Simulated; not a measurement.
# Pt3Er3Ge3, PBE: a self-consistent calculation at fixed positions

Program: an electronic-structure code (development build), plane waves with its own PAW datasets. The cell is a known structure type with other elements put in, then strained and with its atoms displaced. It was generated, and needn't be a real material.

## Input

Lengths are in Å, energies in eV and positions fractional. Keys for the starting density, mixing and convergence are left out.

```yaml
crystal:
  lattice:
    - [7.138021, 0.109656, 0.089027]
    - [-3.474046, 6.104129, -0.069618]
    - [0.044578, -0.014515, 3.577927]
  atoms:
    - { symbol: Pt, position: [0.327677, 0.639621, 0.985789] }
    - { symbol: Pt, position: [0.680589, 0.326686, 0.914443] }
    - { symbol: Er, position: [0.590629, 0.998976, 0.477132] }
    - { symbol: Er, position: [0.448294, 0.457802, 0.519183] }
    - { symbol: Er, position: [0.014801, 0.595309, 0.430046] }
    - { symbol: Pt, position: [0.004096, 0.021384, 0.506215] }
    - { symbol: Ge, position: [0.216555, 0.98494, 0.027182] }
    - { symbol: Ge, position: [0.759317, 0.785729, 0.960307] }
    - { symbol: Ge, position: [0.001782, 0.271613, 0.051384] }
kpoints:
  mp_grid: { grid: [3, 3, 5], shift: [0.0, 0.0, 0.5] }
magnetization:
  spin_polarized: false
scf:
  occupations: { method: fermi_dirac }
  lower_state_search: "off"
hamiltonian:
  pseudopotentials: { kind: paw }
  xc: pbe
basis:
  ecutwfc: 420
```

## Result

- Free energy: -86717.4075 eV per cell, -9635.2675 eV per atom (its zero depends on the PAW datasets)
- Energy extrapolated to zero smearing: -86716.6389 eV per cell
- Valence electrons: 162
- k-points at the start of the run: 23
- Spin: not polarised

Electrons near each atom are the smooth valence density's integral over a sphere (radii in Å: Pt 1.40, Er 1.40, Ge 1.40). The spheres may overlap, only waves up to 11 Å⁻¹ are summed, and the values aren't ionic charges.

| Atom | Electrons |
|---|---|
| Pt 1 | 17.40 |
| Pt 2 | 17.23 |
| Er 3 | 20.30 |
| Er 4 | 20.39 |
| Er 5 | 20.39 |
| Pt 6 | 17.48 |
| Ge 7 | 13.21 |
| Ge 8 | 13.29 |
| Ge 9 | 13.40 |

Long-wave Fourier components of the smooth valence density, as its integral over the cell times exp(-iG·r), in electrons:

| h k l | d, Å | Re | Im |
|---|---|---|---|
| 1 0 0 | 6.257 | 2.11 | 2.59 |
| 0 1 0 | 6.157 | -3.67 | 3.02 |
| 1 -1 0 | 6.091 | -1.61 | 8.17 |
| 1 1 0 | 3.606 | 16.1 | 10.4 |
| 0 0 1 | 3.577 | -5.05 | -1.74 |
| 2 -1 0 | 3.567 | 1.63 | -12.5 |
| 1 -2 0 | 3.511 | 8.25 | 0.52 |
| 1 0 1 | 3.129 | -3.04 | -15.0 |
| 2 0 0 | 3.129 | 21.5 | -10.3 |
| 1 -1 1 | 3.120 | 0.10 | 8.59 |
| 0 1 -1 | 3.105 | -4.74 | 0.92 |
| 1 0 -1 | 3.082 | 11.7 | 9.11 |
| 0 1 1 | 3.081 | 1.58 | -3.45 |
| 0 2 0 | 3.078 | 26.7 | -2.13 |

This state isn't known to be the ground state.
